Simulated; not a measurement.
# Cr6Ir2, PBE: a self-consistent calculation at fixed positions

Program: an electronic-structure code (development build), plane waves with its own PAW datasets. The cell is strained, with displaced atoms. It was generated, and needn't be a real material.

## Input

Lengths are in Å, energies in eV and positions fractional. Keys for the starting density, mixing and convergence are left out.

```yaml
crystal:
  lattice:
    - [4.610512, 0.050597, -0.012793]
    - [0.050597, 4.620363, 0.047089]
    - [-0.012793, 0.047089, 4.629501]
  atoms:
    - { symbol: Cr, position: [0.256017, 0.9901, 0.482948] }
    - { symbol: Cr, position: [0.484665, 0.758841, 0.001992] }
    - { symbol: Cr, position: [0.778609, 0.016482, 0.528775] }
    - { symbol: Cr, position: [0.485974, 0.255633, 0.054393] }
    - { symbol: Cr, position: [0.009544, 0.519037, 0.753041] }
    - { symbol: Cr, position: [0.017616, 0.565938, 0.254361] }
    - { symbol: Ir, position: [0.015734, 0.027248, 0.005972] }
    - { symbol: Ir, position: [0.505833, 0.51067, 0.511901] }
kpoints:
  mp_grid: { grid: [4, 4, 4], shift: [0.5, 0.5, 0.5] }
magnetization:
  spin_polarized: false
scf:
  occupations: { method: fermi_dirac, width: 0.0292 }
  lower_state_search: "off"
hamiltonian:
  pseudopotentials: { kind: paw }
  xc: pbe
basis:
  ecutwfc: 420
```

## Result

- Free energy: -44136.9158 eV per cell, -5517.1145 eV per atom (its zero depends on the PAW datasets)
- Energy extrapolated to zero smearing: -44136.9025 eV per cell
- Valence electrons: 118
- k-points at the start of the run: 32
- Spin: not polarised

Electrons near each atom are the smooth valence density's integral over a sphere (radii in Å: Cr 1.40, Ir 1.40). The spheres may overlap, only waves up to 11 Å⁻¹ are summed, and the values aren't ionic charges.

| Atom | Electrons |
|---|---|
| Cr 1 | 14.15 |
| Cr 2 | 14.01 |
| Cr 3 | 13.99 |
| Cr 4 | 14.03 |
| Cr 5 | 13.98 |
| Cr 6 | 14.09 |
| Ir 7 | 16.49 |
| Ir 8 | 16.40 |

Long-wave Fourier components of the smooth valence density, as its integral over the cell times exp(-iG·r), in electrons:

| h k l | d, Å | Re | Im |
|---|---|---|---|
| 0 0 1 | 4.629 | -0.50 | -2.72 |
| 0 1 0 | 4.619 | 1.06 | 4.22 |
| 1 0 0 | 4.610 | 1.59 | -5.16 |
| 0 1 1 | 3.303 | 1.75 | -2.86 |
| 1 1 0 | 3.299 | 5.65 | 2.41 |
| 1 0 -1 | 3.276 | 4.41 | -5.65 |
| 1 0 1 | 3.257 | -3.04 | -0.31 |
| 0 1 -1 | 3.237 | 2.14 | -0.53 |
| 1 -1 0 | 3.227 | 1.45 | -2.50 |
| 1 1 1 | 2.700 | 0.24 | -1.75 |
| 1 1 -1 | 2.674 | -6.05 | -1.47 |
| 1 -1 -1 | 2.671 | 7.26 | 1.15 |
| 1 -1 1 | 2.625 | -7.26 | 0.78 |
| 0 0 2 | 2.314 | 27.3 | -7.00 |

This state isn't known to be the ground state.
